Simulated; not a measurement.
# C2S4, r2SCAN: a self-consistent calculation at fixed positions

Program: an electronic-structure code (development build), plane waves with its own PAW datasets. The cell is a known structure type with other elements put in, at an estimated volume. It was generated, and needn't be a real material.

## Input

Lengths are in Å, energies in eV and positions fractional. Keys for the starting density, mixing and convergence are left out.

```yaml
crystal:
  lattice:
    - [2.974678, 0.0, 0.0]
    - [-1.487339, 2.576151, 0.0]
    - [0.0, 0.0, 11.746444]
  atoms:
    - { symbol: C, position: [0.33333, 0.66667, 0.25] }
    - { symbol: C, position: [0.66666, 0.33333, 0.75] }
    - { symbol: S, position: [0.33333, 0.66667, 0.6211] }
    - { symbol: S, position: [0.66666, 0.33333, 0.1211] }
    - { symbol: S, position: [0.33333, 0.66667, 0.8789] }
    - { symbol: S, position: [0.66667, 0.33334, 0.3789] }
kpoints:
  mp_grid: { grid: [7, 7, 2], shift: [0.0, 0.0, 0.5] }
magnetization:
  spin_polarized: false
scf:
  occupations: { method: fermi_dirac, width: 0.0203 }
  lower_state_search: "off"
hamiltonian:
  pseudopotentials: { kind: paw }
  xc: r2scan
basis:
  ecutwfc: 500
```

## Result

- Free energy: -4114.3752 eV per cell, -685.7292 eV per atom (its zero depends on the PAW datasets)
- Energy extrapolated to zero smearing: -4114.3721 eV per cell
- Valence electrons: 32
- k-points at the start of the run: 8
- Spin: not polarised

Electrons near each atom are the smooth valence density's integral over a sphere (radii in Å: C 1.06, S 1.32). The spheres may overlap, only waves up to 11 Å⁻¹ are summed, and the values aren't ionic charges.

| Atom | Electrons |
|---|---|
| C 1 | 3.27 |
| C 2 | 3.27 |
| S 3 | 5.04 |
| S 4 | 5.04 |
| S 5 | 5.04 |
| S 6 | 5.04 |

Long-wave Fourier components of the smooth valence density, as its integral over the cell times exp(-iG·r), in electrons:

| h k l | d, Å | Re | Im |
|---|---|---|---|
| 0 0 2 | 5.873 | -5.80 | 0.00 |
| 0 0 4 | 2.937 | -5.27 | 0.00 |
| 1 0 0 | 2.576 | -5.47 | 0.00 |
| 1 -1 0 | 2.576 | -5.47 | 0.00 |
| 0 1 0 | 2.576 | -5.47 | 0.00 |
| 1 0 1 | 2.516 | 1.19 | 0.00 |
| 1 0 -1 | 2.516 | -1.19 | 0.00 |
| 1 -1 1 | 2.516 | -1.19 | 0.00 |
| 1 -1 -1 | 2.516 | 1.19 | 0.00 |
| 0 1 1 | 2.516 | -1.19 | 0.00 |
| 0 1 -1 | 2.516 | 1.19 | 0.00 |
| 1 0 2 | 2.359 | 1.41 | 0.00 |
| 1 0 -2 | 2.359 | 1.41 | 0.00 |
| 0 1 2 | 2.359 | 1.41 | 0.00 |

This state isn't known to be the ground state.
